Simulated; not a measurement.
# Li3Sn3, HSE06: a self-consistent calculation at fixed positions

Program: an electronic-structure code (development build), plane waves with its own PAW datasets. The cell is strained, with displaced atoms. It was generated, and needn't be a real material.

## Input

Lengths are in Å, energies in eV and positions fractional. Keys for the starting density, mixing and convergence are left out.

```yaml
crystal:
  lattice:
    - [5.115562, 0.025334, -0.038511]
    - [0.015582, 3.28254, 0.043238]
    - [-1.973352, 0.092392, 7.286099]
  atoms:
    - { symbol: Li, position: [0.261513, 0.486691, 0.340523] }
    - { symbol: Li, position: [0.733546, 0.566236, 0.661623] }
    - { symbol: Sn, position: [0.248964, 0.97283, 0.664928] }
    - { symbol: Sn, position: [0.744237, 0.984442, 0.338048] }
    - { symbol: Li, position: [0.516426, 0.438805, 0.973854] }
    - { symbol: Sn, position: [0.010046, 0.026443, 0.002627] }
kpoints:
  mp_grid: { grid: [2, 4, 2], shift: [0, 0, 0] }
magnetization:
  spin_polarized: false
scf:
  occupations: { method: fermi_dirac, width: 0.0522 }
hamiltonian:
  pseudopotentials: { kind: paw }
  xc: hse06
basis:
  ecutwfc: 420
```

## Result

The hybrid ran on the mesh above. Its free energy and density were then corrected to a 4×6×3 mesh, by adding the change that a PBE run showed between the two meshes.

- Free energy: -18701.0482 eV per cell, -3116.8414 eV per atom (its zero depends on the PAW datasets)
- Valence electrons: 51
- k-points at the start of the run: 12
- Spin: not polarised

Electrons near each atom are the smooth valence density's integral over a sphere (radii in Å: Li 1.40, Sn 1.40). The spheres may overlap, only waves up to 11 Å⁻¹ are summed, and the values aren't ionic charges.

| Atom | Electrons |
|---|---|
| Li 1 | 2.67 |
| Li 2 | 2.70 |
| Sn 3 | 12.23 |
| Sn 4 | 12.20 |
| Li 5 | 2.68 |
| Sn 6 | 12.19 |

Long-wave Fourier components of the smooth valence density, as its integral over the cell times exp(-iG·r), in electrons:

| h k l | d, Å | Re | Im |
|---|---|---|---|
| 0 0 1 | 7.269 | -0.66 | 0.38 |
| 1 0 0 | 4.927 | 8.00 | -0.48 |
| 1 0 -1 | 4.709 | -5.69 | -0.36 |
| 1 0 1 | 3.648 | 20.5 | -0.71 |
| 0 0 2 | 3.635 | 0.83 | 0.54 |
| 1 0 -2 | 3.393 | 19.9 | 1.12 |
| 0 1 0 | 3.281 | 20.6 | 0.79 |
| 0 1 1 | 3.022 | -1.33 | -3.79 |
| 0 1 -1 | 2.961 | 1.07 | -3.16 |
| 1 1 0 | 2.752 | 8.72 | -1.09 |
| 1 -1 0 | 2.711 | 9.24 | 0.25 |
| 1 -1 -1 | 2.695 | -6.75 | 0.45 |
| 1 1 -1 | 2.690 | -6.20 | -3.04 |
| 1 0 2 | 2.609 | -3.90 | -1.09 |

This state isn't known to be the ground state.
